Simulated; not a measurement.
# Mo2GeF8Rb, r2SCAN: a self-consistent calculation at fixed positions

Program: an electronic-structure code (development build), plane waves with its own PAW datasets. The cell is a known structure type with other elements put in, at an estimated volume. It was generated, and needn't be a real material.

## Input

Lengths are in Å, energies in eV and positions fractional. Keys for the starting density, mixing and convergence are left out.

```yaml
crystal:
  lattice:
    - [5.990854, 0.0, 0.0]
    - [-2.995427, 5.188232, 0.0]
    - [0.0, 0.0, 7.85083]
  atoms:
    - { symbol: Mo, position: [0.3333, 0.6667, 0.24013] }
    - { symbol: Mo, position: [0.6667, 0.3333, 0.75987] }
    - { symbol: Ge, position: [0.0, 0.0, 0.0] }
    - { symbol: F, position: [0.3333, 0.6667, 0.4935] }
    - { symbol: F, position: [0.6667, 0.3333, 0.5065] }
    - { symbol: Rb, position: [0.0, 0.0, 0.5] }
    - { symbol: F, position: [0.151, 0.302, 0.1738] }
    - { symbol: F, position: [0.698, 0.849, 0.1738] }
    - { symbol: F, position: [0.151, 0.849, 0.1738] }
    - { symbol: F, position: [0.302, 0.151, 0.8262] }
    - { symbol: F, position: [0.849, 0.698, 0.8262] }
    - { symbol: F, position: [0.849, 0.151, 0.8262] }
kpoints:
  mp_grid: { grid: [4, 4, 3], shift: [0.0, 0.0, 0.0] }
magnetization:
  spin_polarized: false
scf:
  occupations: { method: fermi_dirac }
  lower_state_search: "off"
hamiltonian:
  pseudopotentials: { kind: paw }
  xc: r2scan
basis:
  ecutwfc: 500
```

## Result

- Free energy: -23991.1565 eV per cell, -1999.2630 eV per atom (its zero depends on the PAW datasets)
- Energy extrapolated to zero smearing: -23991.0115 eV per cell
- Valence electrons: 107
- k-points at the start of the run: 17
- Spin: not polarised

Electrons near each atom are the smooth valence density's integral over a sphere (radii in Å: Mo 1.40, Ge 1.40, F 0.96, Rb 1.40). The spheres may overlap, only waves up to 11 Å⁻¹ are summed, and the values aren't ionic charges.

| Atom | Electrons |
|---|---|
| Mo 1 | 12.94 |
| Mo 2 | 12.94 |
| Ge 3 | 12.93 |
| F 4 | 6.71 |
| F 5 | 6.71 |
| Rb 6 | 7.43 |
| F 7 | 6.79 |
| F 8 | 6.79 |
| F 9 | 6.79 |
| F 10 | 6.79 |
| F 11 | 6.79 |
| F 12 | 6.79 |

Long-wave Fourier components of the smooth valence density, as its integral over the cell times exp(-iG·r), in electrons:

| h k l | d, Å | Re | Im |
|---|---|---|---|
| 0 0 1 | 7.851 | 11.8 | 0.00 |
| 0 1 0 | 5.188 | 11.9 | 0.00 |
| 1 0 0 | 5.188 | 11.9 | 0.00 |
| 1 -1 0 | 5.188 | 11.9 | 0.00 |
| 0 1 1 | 4.329 | 41.4 | 0.00 |
| 0 1 -1 | 4.329 | -9.57 | 0.00 |
| 1 0 1 | 4.329 | -9.57 | 0.00 |
| 1 0 -1 | 4.329 | 41.4 | 0.00 |
| 1 -1 1 | 4.329 | 41.4 | 0.00 |
| 1 -1 -1 | 4.329 | -9.57 | 0.00 |
| 0 0 2 | 3.925 | -11.4 | 0.00 |
| 0 1 2 | 3.130 | 18.2 | 0.00 |
| 0 1 -2 | 3.130 | 3.82 | 0.00 |
| 1 0 2 | 3.130 | 3.82 | 0.00 |

This state isn't known to be the ground state.
